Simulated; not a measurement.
# Ag2Sb2Li4, r2SCAN: a self-consistent calculation at fixed positions

Program: an electronic-structure code (development build), plane waves with its own PAW datasets. The cell is strained, with displaced atoms. It was generated, and needn't be a real material.

## Input

Lengths are in Å, energies in eV and positions fractional. Keys for the starting density, mixing and convergence are left out.

```yaml
crystal:
  lattice:
    - [-3.246671, 6.593729, 3.435618]
    - [3.27796, 0.045161, 3.376586]
    - [3.368737, 3.380706, -0.045616]
  atoms:
    - { symbol: Ag, position: [0.432753, 0.180934, 0.628819] }
    - { symbol: Ag, position: [0.89626, 0.72212, 0.749781] }
    - { symbol: Sb, position: [0.974276, 0.948346, 0.02415] }
    - { symbol: Sb, position: [0.47627, 0.441033, 0.992709] }
    - { symbol: Li, position: [0.114163, 0.412843, 0.283426] }
    - { symbol: Li, position: [0.660322, 0.931517, 0.221777] }
    - { symbol: Li, position: [0.265543, 0.69832, 0.606871] }
    - { symbol: Li, position: [0.731003, 0.235813, 0.4671] }
kpoints:
  mp_grid: { grid: [3, 5, 5], shift: [0.0, 0.5, 0.0] }
magnetization:
  spin_polarized: false
scf:
  occupations: { method: gaussian, width: 0.1914 }
  lower_state_search: "off"
hamiltonian:
  pseudopotentials: { kind: paw }
  xc: r2scan
basis:
  ecutwfc: 500
```

## Result

- Free energy: -29028.3016 eV per cell, -3628.5377 eV per atom (its zero depends on the PAW datasets)
- Energy extrapolated to zero smearing: -29028.3016 eV per cell
- Valence electrons: 80
- k-points at the start of the run: 38
- Spin: not polarised

Electrons near each atom are the smooth valence density's integral over a sphere (radii in Å: Ag 1.40, Sb 1.40, Li 1.40). The spheres may overlap, only waves up to 11 Å⁻¹ are summed, and the values aren't ionic charges.

| Atom | Electrons |
|---|---|
| Ag 1 | 18.22 |
| Ag 2 | 18.30 |
| Sb 3 | 13.45 |
| Sb 4 | 13.27 |
| Li 5 | 2.68 |
| Li 6 | 2.85 |
| Li 7 | 2.62 |
| Li 8 | 2.79 |

Long-wave Fourier components of the smooth valence density, as the integral over the cell of the density times exp(-iG·r), in electrons:

| h k l | d, Å | Re | Im |
|---|---|---|---|
| 1 0 0 | 7.699 | -2.08 | 4.17 |
| 1 0 1 | 4.068 | 7.09 | 3.86 |
| 0 1 0 | 4.063 | 3.55 | 0.34 |
| 0 1 1 | 4.018 | -9.28 | 9.09 |
| 0 0 1 | 3.947 | 7.67 | 21.2 |
| 1 1 1 | 3.877 | 7.84 | -12.3 |
| 2 0 0 | 3.850 | 29.3 | 27.6 |
| 1 -1 0 | 3.805 | 22.5 | -26.7 |
| 1 1 0 | 3.413 | -2.96 | 30.2 |
| 2 0 1 | 3.326 | -8.82 | 8.04 |
| 1 -1 -1 | 3.314 | -2.54 | -0.13 |
| 1 0 -1 | 3.135 | 9.85 | 4.46 |
| 2 1 1 | 3.088 | -4.13 | -2.43 |
| 2 -1 0 | 2.998 | 6.91 | 7.08 |

This state isn't known to be the ground state.
